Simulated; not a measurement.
# Eu2O2, r2SCAN +U: a self-consistent calculation at fixed positions

Program: an electronic-structure code (development build), plane waves with its own PAW datasets. The cell is a known structure type with other elements put in, at an estimated volume. It was generated, and needn't be a real material.

## Input

Lengths are in Å, energies in eV and positions fractional. Keys for the starting density, mixing and convergence are left out.

```yaml
crystal:
  lattice:
    - [5.16802288, 2.58401144, 2.58401144]
    - [2.58401144, 5.16802288, 2.58401144]
    - [2.58401144, 2.58401144, 5.16802288]
  atoms:
    - { symbol: Eu, position: [0.0, 0.0, 0.0], spin: 7.0 }
    - { symbol: Eu, position: [0.5, 0.5, 0.5], spin: 7.0 }
    - { symbol: O, position: [0.25, 0.25, 0.25] }
    - { symbol: O, position: [0.75, 0.75, 0.75] }
kpoints:
  mp_grid: { grid: [6, 6, 6], shift: [0.5, 0.5, 0.5] }
magnetization:
  spin_polarized: true
scf:
  occupations: { method: fermi_dirac }
hamiltonian:
  pseudopotentials: { kind: paw }
  xc: r2scan
  hubbard:
    projectors: all-electron-ortho-atomic
    sites: [{ species: Eu, l: f, u_eff: 6.8 }]
basis:
  ecutwfc: 500
```

## Result

- Free energy: -18703.6444 eV per cell, -4675.9111 eV per atom (its zero depends on the PAW datasets)
- Energy extrapolated to zero smearing: -18703.6442 eV per cell
- Valence electrons: 46
- k-points at the start of the run: 28
- Spin: collinear
- Total spin moment of the cell: about 14.0 μB

Electrons near each atom are the smooth valence density's integral over a sphere (radii in Å: Eu 1.40, O 0.95). The spheres may overlap, only waves up to 11 Å⁻¹ are summed, and the values aren't ionic charges. The spin moments are the program's own, from other spheres that don't overlap.

| Atom | Electrons | Spin moment, μB |
|---|---|---|
| Eu 1 | 14.93 | 6.82 |
| Eu 2 | 14.93 | 6.82 |
| O 3 | 5.65 | -0.09 |
| O 4 | 5.65 | -0.09 |

Long-wave Fourier components of the smooth valence density, as its integral over the cell times exp(-iG·r), in electrons:

| h k l | d, Å | Re | Im |
|---|---|---|---|
| 1 0 1 | 2.984 | 10.5 | 0.00 |
| 1 1 0 | 2.984 | 10.5 | 0.00 |
| 2 2 2 | 2.984 | 10.5 | 0.00 |
| 0 1 1 | 2.984 | 10.5 | 0.00 |
| 1 1 2 | 2.584 | 25.4 | 0.00 |
| 1 2 1 | 2.584 | 25.4 | 0.00 |
| 2 1 1 | 2.584 | 25.4 | 0.00 |
| 0 1 -1 | 1.827 | 15.5 | 0.00 |
| 1 0 -1 | 1.827 | 15.5 | 0.00 |
| 1 -1 0 | 1.827 | 15.5 | 0.00 |
| 2 3 3 | 1.827 | 15.5 | 0.00 |
| 3 2 3 | 1.827 | 15.5 | 0.00 |
| 3 3 2 | 1.827 | 15.5 | 0.00 |
| 0 0 2 | 1.558 | 3.58 | 0.00 |

This state isn't known to be the ground state.
